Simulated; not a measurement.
# Li2CuO2, PBE0: a self-consistent calculation at fixed positions

Program: an electronic-structure code (development build), plane waves with its own PAW datasets. The cell is strained, with displaced atoms. It was generated, and needn't be a real material.

## Input

Lengths are in Å, energies in eV and positions fractional. Keys for the starting density, mixing and convergence are left out.

```yaml
crystal:
  lattice:
    - [-0.015177, 2.750386, -0.024576]
    - [3.585416, -0.019411, -0.030642]
    - [1.824421, 1.405804, -4.640022]
  atoms:
    - { symbol: Li, position: [0.274494, 0.807538, 0.442487] }
    - { symbol: Li, position: [0.705912, 0.214424, 0.59175] }
    - { symbol: Cu, position: [0.982981, 0.516944, 0.979418], spin: 1.0 }
    - { symbol: O, position: [0.416151, 0.352064, 0.278062] }
    - { symbol: O, position: [0.64215, 0.607369, 0.736617] }
kpoints:
  mp_grid: { grid: [3, 2, 2], shift: [0, 0, 0] }
magnetization:
  spin_polarized: true
scf:
  occupations: { method: fermi_dirac, width: 0.0302 }
hamiltonian:
  pseudopotentials: { kind: paw }
  xc: pbe0
basis:
  ecutwfc: 420
```

## Result

The hybrid ran on the mesh above. Its free energy and density were then corrected to a 7×5×4 mesh, by adding the change that a PBE run showed between the two meshes.

- Free energy: -8169.8551 eV per cell, -1633.9710 eV per atom (its zero depends on the PAW datasets)
- Valence electrons: 37
- k-points at the start of the run: 8
- Spin: collinear
- Total spin moment of the cell: about 1.0 μB

Electrons near each atom are the smooth valence density's integral over a sphere (radii in Å: Li 1.40, Cu 1.40, O 0.95). The spheres may overlap, only waves up to 11 Å⁻¹ are summed, and the values aren't ionic charges. The spin moments are the program's own, from other spheres that don't overlap.

| Atom | Electrons | Spin moment, μB |
|---|---|---|
| Li 1 | 4.13 | 0.00 |
| Li 2 | 4.03 | 0.00 |
| Cu 3 | 20.03 | 0.68 |
| O 4 | 5.80 | 0.15 |
| O 5 | 5.92 | 0.14 |

Long-wave Fourier components of the smooth valence density, as its integral over the cell times exp(-iG·r), in electrons:

| h k l | d, Å | Re | Im |
|---|---|---|---|
| 0 0 1 | 4.611 | 10.9 | 2.60 |
| 0 1 1 | 3.361 | -20.5 | -0.97 |
| 0 1 0 | 3.322 | -20.5 | 0.65 |
| 1 0 1 | 2.648 | 7.89 | 4.28 |
| 1 0 0 | 2.623 | 6.52 | 2.57 |
| 0 1 2 | 2.354 | -8.03 | -1.16 |
| 0 1 -1 | 2.314 | -8.63 | 3.92 |
| 0 0 2 | 2.306 | 7.07 | 3.47 |
| 1 -1 0 | 2.194 | -8.53 | -5.11 |
| 1 1 1 | 2.170 | -8.51 | -1.86 |
| 1 0 2 | 2.068 | 18.6 | 2.30 |
| 1 0 -1 | 2.032 | 18.1 | -0.59 |
| 1 -1 1 | 1.984 | -9.33 | -3.24 |
| 1 1 2 | 1.982 | -10.2 | -3.19 |

This state isn't known to be the ground state.
